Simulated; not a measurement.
# PtO, a composed functional: a self-consistent calculation at fixed positions

Program: an electronic-structure code (development build), plane waves with its own PAW datasets. The cell matches entry 1522314 of the Crystallography Open Database, at 0.992 times its volume per atom.

## Input

Lengths are in Å, energies in eV and positions fractional. Keys for the starting density, mixing and convergence are left out.

```yaml
crystal:
  lattice:
    - [0.0, 2.56817938, 2.56817938]
    - [2.56817938, 0.0, 2.56817938]
    - [2.56817938, 2.56817938, 0.0]
  atoms:
    - { symbol: Pt, position: [0.0, 0.0, 0.0] }
    - { symbol: O, position: [0.5, 0.5, 0.5] }
kpoints:
  mp_grid: { grid: [6, 6, 6], shift: [0.0, 0.0, 0.0] }
magnetization:
  spin_polarized: false
scf:
  occupations: { method: fermi_dirac }
  lower_state_search: "off"
hamiltonian:
  pseudopotentials: { kind: paw }
  xc: { exchange: { b88: 0.75, slater: 0.25 }, correlation: lyp }
basis:
  ecutwfc: 420
```

## Result

- Free energy: -13006.2382 eV per cell, -6503.1191 eV per atom (its zero depends on the PAW datasets)
- Energy extrapolated to zero smearing: -13006.1960 eV per cell
- Valence electrons: 24
- k-points at the start of the run: 16
- Spin: not polarised

Electrons near each atom are the smooth valence density's integral over a sphere (radii in Å: Pt 1.40, O 0.95). The spheres may overlap, only waves up to 11 Å⁻¹ are summed, and the values aren't ionic charges.

| Atom | Electrons |
|---|---|
| Pt 1 | 16.33 |
| O 2 | 5.29 |

Long-wave Fourier components of the smooth valence density, as the integral over the cell of the density times exp(-iG·r), in electrons:

| h k l | d, Å | Re | Im |
|---|---|---|---|
| 0 0 1 | 2.966 | 6.36 | 0.00 |
| 0 1 0 | 2.966 | 6.36 | 0.00 |
| 1 0 0 | 2.966 | 6.36 | 0.00 |
| 1 1 1 | 2.966 | 6.36 | 0.00 |
| 0 1 1 | 2.568 | 13.0 | 0.00 |
| 1 0 1 | 2.568 | 13.0 | 0.00 |
| 1 1 0 | 2.568 | 13.0 | 0.00 |
| 0 1 -1 | 1.816 | 7.89 | 0.00 |
| 1 0 -1 | 1.816 | 7.89 | 0.00 |
| 1 1 2 | 1.816 | 7.89 | 0.00 |
| 1 2 1 | 1.816 | 7.89 | 0.00 |
| 1 -1 0 | 1.816 | 7.89 | 0.00 |
| 2 1 1 | 1.816 | 7.89 | 0.00 |
| 0 1 2 | 1.549 | 1.84 | 0.00 |

This state isn't known to be the ground state.
